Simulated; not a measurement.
# Cu2, r2SCAN: a self-consistent calculation at fixed positions

Program: an electronic-structure code (development build), plane waves with its own PAW datasets. The cell is a known structure type with other elements put in, then strained and with its atoms displaced. It was generated, and needn't be a real material.

## Input

Lengths are in Å, energies in eV and positions fractional. Keys for the starting density, mixing and convergence are left out.

```yaml
crystal:
  lattice:
    - [2.815853, 0.013723, -0.004146]
    - [0.013723, 2.798789, 0.017834]
    - [-0.004146, 0.017834, 2.792326]
  atoms:
    - { symbol: Cu, position: [0.952921, 0.038572, 0.044345] }
    - { symbol: Cu, position: [0.475819, 0.518406, 0.526334] }
kpoints:
  mp_grid: { grid: [6, 6, 6], shift: [0.0, 0.5, 0.5] }
magnetization:
  spin_polarized: false
scf:
  occupations: { method: fermi_dirac, width: 0.1074 }
  lower_state_search: "off"
hamiltonian:
  pseudopotentials: { kind: paw }
  xc: r2scan
basis:
  ecutwfc: 500
```

## Result

- Free energy: -13262.3149 eV per cell, -6631.1575 eV per atom (its zero depends on the PAW datasets)
- Energy extrapolated to zero smearing: -13262.2962 eV per cell
- Valence electrons: 38
- k-points at the start of the run: 108
- Spin: not polarised

Electrons near each atom are the smooth valence density's integral over a sphere (radii in Å: Cu 1.40). The spheres may overlap, only waves up to 11 Å⁻¹ are summed, and the values aren't ionic charges.

| Atom | Electrons |
|---|---|
| Cu 1 | 18.90 |
| Cu 2 | 18.90 |

Long-wave Fourier components of the smooth valence density, as its integral over the cell times exp(-iG·r), in electrons:

| h k l | d, Å | Re | Im |
|---|---|---|---|
| 1 0 0 | 2.816 | -0.45 | 1.99 |
| 0 1 0 | 2.799 | -0.32 | -1.77 |
| 0 0 1 | 2.792 | -0.35 | -1.56 |
| 1 1 0 | 1.995 | 22.7 | 1.02 |
| 0 1 1 | 1.989 | 20.7 | -8.77 |
| 1 0 -1 | 1.986 | 20.2 | 9.66 |
| 1 0 1 | 1.980 | 22.5 | 0.04 |
| 1 -1 0 | 1.975 | 20.5 | 8.74 |
| 0 1 -1 | 1.964 | 22.4 | 0.96 |
| 1 1 1 | 1.628 | -0.16 | -0.89 |
| 1 -1 -1 | 1.621 | -2.10 | 2.91 |
| 1 1 -1 | 1.618 | -0.32 | 1.18 |
| 1 -1 1 | 1.604 | -0.26 | 1.44 |
| 2 0 0 | 1.408 | 14.2 | 6.82 |

This state isn't known to be the ground state.
